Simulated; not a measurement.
# BaPdP3, a composed functional: a self-consistent calculation at fixed positions

Program: an electronic-structure code (development build), plane waves with its own PAW datasets. The cell is a known structure type with other elements put in, then strained and with its atoms displaced. It was generated, and needn't be a real material.

## Input

Lengths are in Å, energies in eV and positions fractional. Keys for the starting density, mixing and convergence are left out.

```yaml
crystal:
  lattice:
    - [0.0167, 4.51221, -0.184187]
    - [4.49892, 0.0167, -0.013682]
    - [2.273151, 2.470979, -5.262789]
  atoms:
    - { symbol: Ba, position: [0.004457, 0.01504, 0.001194] }
    - { symbol: Pd, position: [0.652367, 0.625336, 0.71803] }
    - { symbol: P, position: [0.405699, 0.41061, 0.202098] }
    - { symbol: P, position: [0.773356, 0.265216, 0.48144] }
    - { symbol: P, position: [0.273426, 0.791225, 0.504812] }
kpoints:
  mp_grid: { grid: [5, 5, 4], shift: [0.0, 0.5, 0.5] }
magnetization:
  spin_polarized: false
scf:
  occupations: { method: fermi_dirac }
  lower_state_search: "off"
hamiltonian:
  pseudopotentials: { kind: paw }
  xc: { exchange: pbe, correlation: lyp }
basis:
  ecutwfc: 420
```

## Result

- Free energy: -15186.0625 eV per cell, -3037.2125 eV per atom (its zero depends on the PAW datasets)
- Energy extrapolated to zero smearing: -15186.0216 eV per cell
- Valence electrons: 43
- k-points at the start of the run: 50
- Spin: not polarised

Electrons near each atom are the smooth valence density's integral over a sphere (radii in Å: Ba 1.40, Pd 1.40, P 1.39). The spheres may overlap, only waves up to 11 Å⁻¹ are summed, and the values aren't ionic charges.

| Atom | Electrons |
|---|---|
| Ba 1 | 7.42 |
| Pd 2 | 17.41 |
| P 3 | 4.38 |
| P 4 | 4.36 |
| P 5 | 4.37 |

Long-wave Fourier components of the smooth valence density, as its integral over the cell times exp(-iG·r), in electrons:

| h k l | d, Å | Re | Im |
|---|---|---|---|
| 0 0 1 | 5.151 | -2.46 | 11.3 |
| 1 0 1 | 4.252 | -6.19 | -8.77 |
| 0 1 1 | 4.131 | -5.58 | -10.4 |
| 0 1 0 | 4.114 | -6.63 | 7.90 |
| 1 0 0 | 4.008 | -5.20 | 9.73 |
| 1 1 1 | 3.193 | 14.1 | 0.73 |
| 1 -1 0 | 3.171 | 13.7 | -1.88 |
| 1 0 2 | 2.843 | 12.7 | -4.55 |
| 1 1 2 | 2.792 | 3.51 | 8.18 |
| 1 -1 1 | 2.766 | 5.99 | 9.89 |
| 0 1 2 | 2.737 | 14.0 | -3.14 |
| 0 1 -1 | 2.722 | 12.0 | 4.24 |
| 1 1 0 | 2.643 | 3.76 | -10.2 |
| 1 -1 -1 | 2.639 | 1.63 | -8.35 |

This state isn't known to be the ground state.
